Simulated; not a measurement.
# Zn8Sn8, PBE: a self-consistent calculation at fixed positions

Program: an electronic-structure code (development build), plane waves with its own PAW datasets. The cell is a known structure type with other elements put in, then strained and with its atoms displaced. It was generated, and needn't be a real material.

## Input

Lengths are in Å, energies in eV and positions fractional. Keys for the starting density, mixing and convergence are left out.

```yaml
crystal:
  lattice:
    - [6.190858, 0.023444, 0.007356]
    - [0.029186, 7.833269, -0.066936]
    - [0.0096, -0.07017, 8.212454]
  atoms:
    - { symbol: Zn, position: [0.462306, 0.097346, 0.86483] }
    - { symbol: Zn, position: [0.038764, 0.875346, 0.354787] }
    - { symbol: Zn, position: [0.963963, 0.379197, 0.129019] }
    - { symbol: Zn, position: [0.536724, 0.613913, 0.639552] }
    - { symbol: Zn, position: [0.55038, 0.889411, 0.130414] }
    - { symbol: Zn, position: [0.961419, 0.111374, 0.64319] }
    - { symbol: Zn, position: [0.056267, 0.619407, 0.874838] }
    - { symbol: Zn, position: [0.458226, 0.38578, 0.370775] }
    - { symbol: Sn, position: [0.151866, 0.075274, 0.110658] }
    - { symbol: Sn, position: [0.349023, 0.907004, 0.618222] }
    - { symbol: Sn, position: [0.635033, 0.4205, 0.902018] }
    - { symbol: Sn, position: [0.860857, 0.588269, 0.395325] }
    - { symbol: Sn, position: [0.856982, 0.928739, 0.892118] }
    - { symbol: Sn, position: [0.656886, 0.092619, 0.388156] }
    - { symbol: Sn, position: [0.375828, 0.581868, 0.097218] }
    - { symbol: Sn, position: [0.137592, 0.415379, 0.606748] }
kpoints:
  mp_grid: { grid: [3, 3, 3], shift: [0.0, 0.0, 0.5] }
magnetization:
  spin_polarized: false
scf:
  occupations: { method: fermi_dirac }
  lower_state_search: "off"
hamiltonian:
  pseudopotentials: { kind: paw }
  xc: pbe
basis:
  ecutwfc: 420
```

## Result

- Free energy: -74741.9729 eV per cell, -4671.3733 eV per atom (its zero depends on the PAW datasets)
- Energy extrapolated to zero smearing: -74741.8007 eV per cell
- Valence electrons: 208
- k-points at the start of the run: 14
- Spin: not polarised

Electrons near each atom are the smooth valence density's integral over a sphere (radii in Å: Zn 1.40, Sn 1.40). The spheres may overlap, only waves up to 11 Å⁻¹ are summed, and the values aren't ionic charges.

| Atom | Electrons |
|---|---|
| Zn 1 | 11.21 |
| Zn 2 | 11.21 |
| Zn 3 | 11.13 |
| Zn 4 | 11.17 |
| Zn 5 | 11.19 |
| Zn 6 | 11.20 |
| Zn 7 | 11.14 |
| Zn 8 | 11.15 |
| Sn 9 | 12.27 |
| Sn 10 | 12.24 |
| Sn 11 | 12.29 |
| Sn 12 | 12.25 |
| Sn 13 | 12.30 |
| Sn 14 | 12.21 |
| Sn 15 | 12.32 |
| Sn 16 | 12.25 |

Long-wave Fourier components of the smooth valence density, as its integral over the cell times exp(-iG·r), in electrons:

| h k l | d, Å | Re | Im |
|---|---|---|---|
| 0 0 1 | 8.211 | 3.40 | 0.83 |
| 0 1 0 | 7.832 | 1.07 | 1.50 |
| 1 0 0 | 6.191 | -0.27 | -0.35 |
| 0 1 -1 | 5.717 | 3.24 | -0.03 |
| 0 1 1 | 5.620 | 1.00 | 1.29 |
| 1 0 1 | 4.949 | 0.06 | -1.49 |
| 1 0 -1 | 4.938 | -5.30 | 0.80 |
| 1 1 0 | 4.875 | 4.07 | 0.61 |
| 1 -1 0 | 4.839 | 0.36 | 1.93 |
| 1 1 -1 | 4.208 | -4.70 | -2.82 |
| 1 -1 1 | 4.192 | -6.49 | -0.20 |
| 1 1 1 | 4.176 | -0.27 | -0.11 |
| 1 -1 -1 | 4.146 | 0.27 | 2.80 |
| 0 0 2 | 4.106 | 8.94 | -0.17 |

This state isn't known to be the ground state.
